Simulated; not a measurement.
# Eu2Au2In7, PBE: a self-consistent calculation at fixed positions

Program: an electronic-structure code (development build), plane waves with its own PAW datasets. The cell is a crystal's, with a point defect. It was generated, and needn't be a real material.

## Input

Lengths are in Å, energies in eV and positions fractional. Keys for the starting density, mixing and convergence are left out.

```yaml
crystal:
  lattice:
    - [4.590238, -0.092707, -0.050535]
    - [2.466585, -9.172424, -0.090787]
    - [0.082757, -0.058012, -7.637443]
  atoms:
    - { symbol: Eu, position: [0.376228, 0.244784, 0.746095] }
    - { symbol: Eu, position: [0.638216, 0.728589, 0.25336] }
    - { symbol: Au, position: [0.738905, 0.536091, 0.741816] }
    - { symbol: Au, position: [0.28065, 0.439047, 0.260916] }
    - { symbol: In, position: [0.177638, 0.638991, 0.960688] }
    - { symbol: In, position: [0.837819, 0.359707, 0.051043] }
    - { symbol: In, position: [0.162236, 0.631011, 0.563401] }
    - { symbol: In, position: [0.583149, 0.870823, 0.755337] }
    - { symbol: In, position: [0.434575, 0.131281, 0.2462] }
    - { symbol: In, position: [0.991068, 0.988024, 0.992313] }
    - { symbol: In, position: [0.973175, 0.016449, 0.515682] }
kpoints:
  mp_grid: { grid: [4, 2, 3], shift: [0.0, 0.5, 0.5] }
magnetization:
  spin_polarized: false
scf:
  occupations: { method: fermi_dirac }
  lower_state_search: "off"
hamiltonian:
  pseudopotentials: { kind: paw }
  xc: pbe
basis:
  ecutwfc: 420
```

## Result

- Free energy: -83006.1968 eV per cell, -7546.0179 eV per atom (its zero depends on the PAW datasets)
- Energy extrapolated to zero smearing: -83005.2304 eV per cell
- Valence electrons: 163
- k-points at the start of the run: 12
- Spin: not polarised

Electrons near each atom are the smooth valence density's integral over a sphere (radii in Å: Eu 1.40, Au 1.40, In 1.40). The spheres may overlap, only waves up to 11 Å⁻¹ are summed, and the values aren't ionic charges.

| Atom | Electrons |
|---|---|
| Eu 1 | 14.64 |
| Eu 2 | 14.65 |
| Au 3 | 17.84 |
| Au 4 | 17.79 |
| In 5 | 11.44 |
| In 6 | 11.42 |
| In 7 | 11.47 |
| In 8 | 11.39 |
| In 9 | 11.36 |
| In 10 | 11.37 |
| In 11 | 11.35 |

Long-wave Fourier components of the smooth valence density, as its integral over the cell times exp(-iG·r), in electrons:

| h k l | d, Å | Re | Im |
|---|---|---|---|
| 0 1 0 | 9.120 | -18.8 | 5.56 |
| 0 0 1 | 7.636 | 9.61 | 5.44 |
| 0 1 1 | 5.896 | -9.83 | -4.11 |
| 0 1 -1 | 5.814 | 1.54 | -5.87 |
| 0 2 0 | 4.560 | 13.8 | -10.8 |
| 1 1 0 | 4.490 | -11.7 | 11.5 |
| 1 0 0 | 4.408 | -4.24 | -4.56 |
| 0 2 1 | 3.940 | 0.70 | 15.0 |
| 1 1 1 | 3.912 | 13.5 | -6.19 |
| 0 2 -1 | 3.891 | -7.42 | 7.61 |
| 1 0 1 | 3.846 | -7.47 | 9.81 |
| 1 1 -1 | 3.829 | -4.87 | -9.42 |
| 0 0 2 | 3.818 | -29.3 | -7.86 |
| 1 0 -1 | 3.790 | 15.9 | 1.78 |

This state isn't known to be the ground state.
